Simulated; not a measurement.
# F4Pd2, a composed functional: a self-consistent calculation at fixed positions

Program: an electronic-structure code (development build), plane waves with its own PAW datasets. The cell is disordered. It was generated, and needn't be a real material.

## Input

Lengths are in Å, energies in eV and positions fractional. Keys for the starting density, mixing and convergence are left out.

```yaml
crystal:
  lattice:
    - [4.158508, 0.294714, 0.056922]
    - [0.71934, 4.466522, 0.3251]
    - [-0.565421, -0.388147, 4.480841]
  atoms:
    - { symbol: F, position: [0.072981, 0.321473, 0.337119] }
    - { symbol: F, position: [0.428842, 0.73012, 0.677711] }
    - { symbol: F, position: [0.626439, 0.403924, 0.402597] }
    - { symbol: F, position: [0.664193, 0.946926, 0.414225] }
    - { symbol: Pd, position: [0.167786, 0.795523, 0.156184] }
    - { symbol: Pd, position: [0.533627, 0.215081, 0.883501] }
kpoints:
  mp_grid: { grid: [5, 4, 4], shift: [0.5, 0.0, 0.5] }
magnetization:
  spin_polarized: false
scf:
  occupations: { method: fermi_dirac }
  lower_state_search: "off"
hamiltonian:
  pseudopotentials: { kind: paw }
  xc:
    exchange: { pbe: { weight: 1.0, kappa: 0.975, mu: 0.1444 } }
    correlation: { pbe: { weight: 1.0, beta: 0.0306 } }
basis:
  ecutwfc: 420
```

## Result

- Free energy: -17073.0961 eV per cell, -2845.5160 eV per atom (its zero depends on the PAW datasets)
- Energy extrapolated to zero smearing: -17072.8763 eV per cell
- Valence electrons: 64
- k-points at the start of the run: 40
- Spin: not polarised

Electrons near each atom are the smooth valence density's integral over a sphere (radii in Å: F 0.96, Pd 1.40). The spheres may overlap, only waves up to 11 Å⁻¹ are summed, and the values aren't ionic charges.

| Atom | Electrons |
|---|---|
| F 1 | 6.52 |
| F 2 | 6.54 |
| F 3 | 6.51 |
| F 4 | 6.55 |
| Pd 5 | 16.67 |
| Pd 6 | 16.68 |

Long-wave Fourier components of the smooth valence density, as the integral over the cell of the density times exp(-iG·r), in electrons:

| h k l | d, Å | Re | Im |
|---|---|---|---|
| 0 0 1 | 4.502 | 2.32 | -8.86 |
| 0 1 0 | 4.415 | 4.51 | -1.14 |
| 1 0 0 | 4.033 | -14.0 | -4.89 |
| 1 1 0 | 3.384 | 11.8 | 9.71 |
| 1 0 -1 | 3.187 | 5.34 | 8.92 |
| 0 1 -1 | 3.163 | -2.67 | -1.44 |
| 0 1 1 | 3.142 | 11.8 | -0.88 |
| 1 0 1 | 2.849 | -5.17 | -24.9 |
| 1 1 -1 | 2.844 | 9.07 | 14.9 |
| 1 -1 0 | 2.690 | -13.4 | -7.31 |
| 1 1 1 | 2.584 | 3.02 | 6.93 |
| 1 -1 -1 | 2.385 | -5.60 | -16.0 |
| 0 0 2 | 2.251 | -3.52 | 9.06 |
| 1 -1 1 | 2.240 | -5.51 | -12.3 |

This state isn't known to be the ground state.
